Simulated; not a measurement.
# Sn2Zr5, a composed functional: a self-consistent calculation at fixed positions

Program: an electronic-structure code (development build), plane waves with its own PAW datasets. The cell is a crystal's, with a point defect. It was generated, and needn't be a real material.

## Input

Lengths are in Å, energies in eV and positions fractional. Keys for the starting density, mixing and convergence are left out.

```yaml
crystal:
  lattice:
    - [5.744966, -0.006743, 0.011729]
    - [-0.006743, 5.743383, 0.003854]
    - [0.011729, 0.003854, 5.763138]
  atoms:
    - { symbol: Sn, position: [0.022188, 0.978183, 0.059446] }
    - { symbol: Sn, position: [0.536041, 0.523311, 0.514218] }
    - { symbol: Zr, position: [0.595965, 0.707582, 0.026748] }
    - { symbol: Zr, position: [0.768063, 0.975127, 0.510709] }
    - { symbol: Zr, position: [0.493796, 0.255686, 0.017856] }
    - { symbol: Zr, position: [0.998213, 0.522695, 0.763946] }
    - { symbol: Zr, position: [0.985151, 0.49115, 0.252683] }
kpoints:
  mp_grid: { grid: [2, 2, 2], shift: [0, 0, 0] }
magnetization:
  spin_polarized: false
scf:
  occupations: { method: methfessel_paxton, width: 0.0436 }
hamiltonian:
  pseudopotentials: { kind: paw }
  xc:
    exchange: hjs_pbesol
    correlation: pbesol
    exx: { coeff: 0.169, omega: 0.279 }
basis:
  ecutwfc: 420
```

## Result

The hybrid ran on the mesh above. Its free energy and density were then corrected to a 3×3×3 mesh, by adding the change that a PBEsol run showed between the two meshes.

- Free energy: -32633.9861 eV per cell, -4661.9980 eV per atom (its zero depends on the PAW datasets)
- Valence electrons: 88
- k-points at the start of the run: 8
- Spin: not polarised

Electrons near each atom are the smooth valence density's integral over a sphere (radii in Å: Sn 1.40, Zr 1.40). The spheres may overlap, only waves up to 11 Å⁻¹ are summed, and the values aren't ionic charges.

| Atom | Electrons |
|---|---|
| Sn 1 | 12.35 |
| Sn 2 | 12.38 |
| Zr 3 | 10.19 |
| Zr 4 | 9.83 |
| Zr 5 | 9.94 |
| Zr 6 | 10.01 |
| Zr 7 | 10.08 |

Long-wave Fourier components of the smooth valence density, as its integral over the cell times exp(-iG·r), in electrons:

| h k l | d, Å | Re | Im |
|---|---|---|---|
| 0 0 1 | 5.763 | 9.42 | -5.41 |
| 1 0 0 | 5.745 | 2.99 | 16.8 |
| 0 1 0 | 5.743 | -12.6 | 5.46 |
| 1 0 1 | 4.077 | 4.83 | -9.72 |
| 0 1 1 | 4.071 | 7.84 | -5.20 |
| 1 -1 0 | 4.066 | 13.1 | -0.44 |
| 0 1 -1 | 4.065 | 9.58 | 1.96 |
| 1 0 -1 | 4.060 | 4.53 | -4.61 |
| 1 1 0 | 4.057 | 1.02 | 4.23 |
| 1 -1 1 | 3.326 | 1.90 | -13.1 |
| 1 1 1 | 3.323 | -4.55 | -4.92 |
| 1 -1 -1 | 3.320 | 2.84 | -7.12 |
| 1 1 -1 | 3.311 | -0.03 | -0.57 |
| 0 0 2 | 2.881 | 18.9 | -9.43 |

This state isn't known to be the ground state.
